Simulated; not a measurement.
# Tm2Te6, PBE: a self-consistent calculation at fixed positions

Program: an electronic-structure code (development build), plane waves with its own PAW datasets. The cell is a slab in vacuum. It was generated, and needn't be a real material.

## Input

Lengths are in Å, energies in eV and positions fractional. Keys for the starting density, mixing and convergence are left out.

```yaml
crystal:
  lattice:
    - [4.465459, 0.0, 0.0]
    - [0.157919, -12.978843, 0.0]
    - [0.0, 0.0, 12.335419]
  atoms:
    - { symbol: Tm, position: [0.726752, 0.694499, 0.226404] }
    - { symbol: Tm, position: [0.282577, 0.325272, 0.086291] }
    - { symbol: Te, position: [0.764137, 0.455428, 0.277114] }
    - { symbol: Te, position: [0.275495, 0.611906, 0.064537] }
    - { symbol: Te, position: [0.310725, 0.183567, 0.317476] }
    - { symbol: Te, position: [0.784654, 0.860023, 0.010344] }
    - { symbol: Te, position: [0.20015, 0.896574, 0.182719] }
    - { symbol: Te, position: [0.701065, 0.171847, 0.1275] }
kpoints:
  mp_grid: { grid: [4, 2, 1], shift: [0.5, 0.5, 0.0] }
magnetization:
  spin_polarized: false
scf:
  occupations: { method: fermi_dirac }
  lower_state_search: "off"
hamiltonian:
  pseudopotentials: { kind: paw }
  xc: pbe
basis:
  ecutwfc: 420
```

## Result

- Free energy: -67703.4148 eV per cell, -8462.9269 eV per atom (its zero depends on the PAW datasets)
- Energy extrapolated to zero smearing: -67702.9148 eV per cell
- Valence electrons: 142
- k-points at the start of the run: 4
- Spin: not polarised

Electrons near each atom are the smooth valence density's integral over a sphere (radii in Å: Tm 1.40, Te 1.40). The spheres may overlap, only waves up to 11 Å⁻¹ are summed, and the values aren't ionic charges.

| Atom | Electrons |
|---|---|
| Tm 1 | 20.75 |
| Tm 2 | 20.80 |
| Te 3 | 13.97 |
| Te 4 | 14.00 |
| Te 5 | 13.91 |
| Te 6 | 13.92 |
| Te 7 | 13.96 |
| Te 8 | 14.09 |

Long-wave Fourier components of the smooth valence density, as its integral over the cell times exp(-iG·r), in electrons:

| h k l | d, Å | Re | Im |
|---|---|---|---|
| 0 1 0 | 12.979 | -8.76 | 0.32 |
| 0 0 1 | 12.335 | 60.0 | -95.1 |
| 0 1 1 | 8.941 | -3.94 | 17.1 |
| 0 1 -1 | 8.941 | 2.39 | -1.17 |
| 0 2 0 | 6.489 | -29.4 | 2.05 |
| 0 0 2 | 6.168 | -18.7 | -45.4 |
| 0 2 1 | 5.743 | -21.8 | 32.7 |
| 0 2 -1 | 5.743 | -7.94 | -6.51 |
| 0 1 2 | 5.571 | 7.17 | -1.47 |
| 0 1 -2 | 5.571 | 2.96 | -5.27 |
| 0 2 2 | 4.471 | 7.46 | 29.2 |
| 0 2 -2 | 4.471 | -4.46 | -0.42 |
| 1 0 0 | 4.465 | -9.28 | 0.99 |
| 0 3 0 | 4.326 | -5.88 | 16.9 |

This state isn't known to be the ground state.
